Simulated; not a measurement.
# Er2Te6, PBEsol: a self-consistent calculation at fixed positions

Program: an electronic-structure code (development build), plane waves with its own PAW datasets. The cell is a crystal's, with a point defect. It was generated, and needn't be a real material.

## Input

Lengths are in Å, energies in eV and positions fractional. Keys for the starting density, mixing and convergence are left out.

```yaml
crystal:
  lattice:
    - [4.222465, 0.017779, -0.018296]
    - [2.058703, -12.547163, 0.028381]
    - [0.018302, 0.012706, -4.255531]
  atoms:
    - { symbol: Er, position: [0.316284, 0.336119, 0.261868] }
    - { symbol: Te, position: [0.666925, 0.654621, 0.770904] }
    - { symbol: Te, position: [0.223624, 0.589843, 0.243034] }
    - { symbol: Te, position: [0.776378, 0.412469, 0.744469] }
    - { symbol: Te, position: [0.94251, 0.148356, 0.259222] }
    - { symbol: Te, position: [0.081234, 0.854665, 0.739872] }
    - { symbol: Er, position: [0.414265, 0.152404, 0.733737] }
    - { symbol: Te, position: [0.599128, 0.850394, 0.256747] }
kpoints:
  mp_grid: { grid: [4, 2, 4], shift: [0.5, 0.0, 0.0] }
magnetization:
  spin_polarized: false
scf:
  occupations: { method: fermi_dirac }
  lower_state_search: "off"
hamiltonian:
  pseudopotentials: { kind: paw }
  xc: pbesol
basis:
  ecutwfc: 420
```

## Result

- Free energy: -65358.1129 eV per cell, -8169.7641 eV per atom (its zero depends on the PAW datasets)
- Energy extrapolated to zero smearing: -65357.5484 eV per cell
- Valence electrons: 140
- k-points at the start of the run: 16
- Spin: not polarised

Electrons near each atom are the smooth valence density's integral over a sphere (radii in Å: Er 1.40, Te 1.40). The spheres may overlap, only waves up to 11 Å⁻¹ are summed, and the values aren't ionic charges.

| Atom | Electrons |
|---|---|
| Er 1 | 20.10 |
| Te 2 | 13.96 |
| Te 3 | 14.05 |
| Te 4 | 14.15 |
| Te 5 | 14.30 |
| Te 6 | 14.06 |
| Er 7 | 20.11 |
| Te 8 | 14.06 |

Long-wave Fourier components of the smooth valence density, as its integral over the cell times exp(-iG·r), in electrons:

| h k l | d, Å | Re | Im |
|---|---|---|---|
| 0 1 0 | 12.556 | -5.89 | -10.5 |
| 0 2 0 | 6.278 | -20.3 | -0.81 |
| 0 0 1 | 4.255 | -3.40 | -0.35 |
| 0 3 0 | 4.185 | -18.8 | 1.38 |
| 1 0 0 | 4.170 | -11.8 | -9.16 |
| 1 1 0 | 4.158 | -12.0 | 4.97 |
| 0 1 -1 | 4.037 | 4.62 | -1.38 |
| 0 1 1 | 4.023 | -9.44 | 9.02 |
| 1 -1 0 | 3.783 | 16.1 | -4.49 |
| 1 2 0 | 3.757 | 6.23 | 8.28 |
| 0 2 -1 | 3.532 | -8.10 | -4.21 |
| 0 2 1 | 3.513 | 10.4 | 0.17 |
| 1 -2 0 | 3.245 | 10.4 | 1.66 |
| 1 3 0 | 3.219 | 9.02 | -2.44 |

This state isn't known to be the ground state.
